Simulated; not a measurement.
# Ca2Ti2Si2O10, revPBE: a self-consistent calculation at fixed positions

Program: an electronic-structure code (development build), plane waves with its own PAW datasets. The cell matches entry 9005928 of the Crystallography Open Database, at 1.024 times its volume per atom.

## Input

Lengths are in Å, energies in eV and positions fractional. Keys for the starting density, mixing and convergence are left out.

```yaml
crystal:
  lattice:
    - [-7.13009637, 0.0, 0.0]
    - [-1.3351113, -4.41072016, 3.03728194]
    - [-1.3351113, 4.41072016, 3.03728194]
  atoms:
    - { symbol: Ca, position: [0.75, 0.831, 0.169] }
    - { symbol: Ca, position: [0.25, 0.169, 0.831] }
    - { symbol: Ti, position: [0.5, 0.5, 0.5] }
    - { symbol: Ti, position: [0.0, 0.5, 0.5] }
    - { symbol: Si, position: [0.25, 0.8173, 0.1827] }
    - { symbol: Si, position: [0.75, 0.1827, 0.8173] }
    - { symbol: O, position: [0.25, 0.4301, 0.5699] }
    - { symbol: O, position: [0.75, 0.5699, 0.4301] }
    - { symbol: O, position: [0.0896, 0.1181, 0.2511] }
    - { symbol: O, position: [0.4104, 0.7489, 0.8819] }
    - { symbol: O, position: [0.9104, 0.8819, 0.7489] }
    - { symbol: O, position: [0.5896, 0.2511, 0.1181] }
    - { symbol: O, position: [0.6172, 0.187, 0.6082] }
    - { symbol: O, position: [0.8828, 0.3918, 0.813] }
    - { symbol: O, position: [0.3828, 0.813, 0.3918] }
    - { symbol: O, position: [0.1172, 0.6082, 0.187] }
kpoints:
  mp_grid: { grid: [3, 4, 4], shift: [0.0, 0.0, 0.0] }
magnetization:
  spin_polarized: true
scf:
  occupations: { method: fermi_dirac }
hamiltonian:
  pseudopotentials: { kind: paw }
  xc: revpbe
basis:
  ecutwfc: 420
```

## Result

- Free energy: -15632.1184 eV per cell, -977.0074 eV per atom (its zero depends on the PAW datasets)
- Energy extrapolated to zero smearing: -15632.1184 eV per cell
- Valence electrons: 112
- k-points at the start of the run: 17
- Spin: collinear, with every site's spin moment under 0.01 μB

Electrons near each atom are the smooth valence density's integral over a sphere (radii in Å: Ca 1.40, Ti 1.40, Si 1.40, O 0.95). The spheres may overlap, only waves up to 11 Å⁻¹ are summed, and the values aren't ionic charges.

| Atom | Electrons |
|---|---|
| Ca 1 | 8.48 |
| Ca 2 | 8.48 |
| Ti 3 | 11.80 |
| Ti 4 | 11.80 |
| Si 5 | 6.77 |
| Si 6 | 6.77 |
| O 7 | 5.77 |
| O 8 | 5.77 |
| O 9 | 5.83 |
| O 10 | 5.83 |
| O 11 | 5.83 |
| O 12 | 5.83 |
| O 13 | 5.84 |
| O 14 | 5.84 |
| O 15 | 5.84 |
| O 16 | 5.84 |

Long-wave Fourier components of the smooth valence density, as its integral over the cell times exp(-iG·r), in electrons:

| h k l | d, Å | Re | Im |
|---|---|---|---|
| 0 1 0 | 5.003 | -15.9 | 0.00 |
| 0 0 1 | 5.003 | -15.9 | 0.00 |
| 1 1 0 | 4.816 | -3.12 | 0.00 |
| 1 0 1 | 4.816 | 3.12 | 0.00 |
| 0 1 -1 | 4.411 | 10.2 | 0.00 |
| 1 1 -1 | 3.655 | 0.48 | 0.00 |
| 1 -1 1 | 3.655 | -0.48 | 0.00 |
| 1 0 -1 | 3.456 | 1.49 | 0.00 |
| 1 -1 0 | 3.456 | -1.49 | 0.00 |
| 2 0 1 | 3.275 | -27.9 | 0.00 |
| 2 1 0 | 3.275 | -27.9 | 0.00 |
| 2 0 0 | 3.264 | 1.22 | 0.00 |
| 0 1 1 | 3.037 | 29.4 | 0.00 |
| 2 1 1 | 2.874 | -7.12 | 0.00 |

This state isn't known to be the ground state.
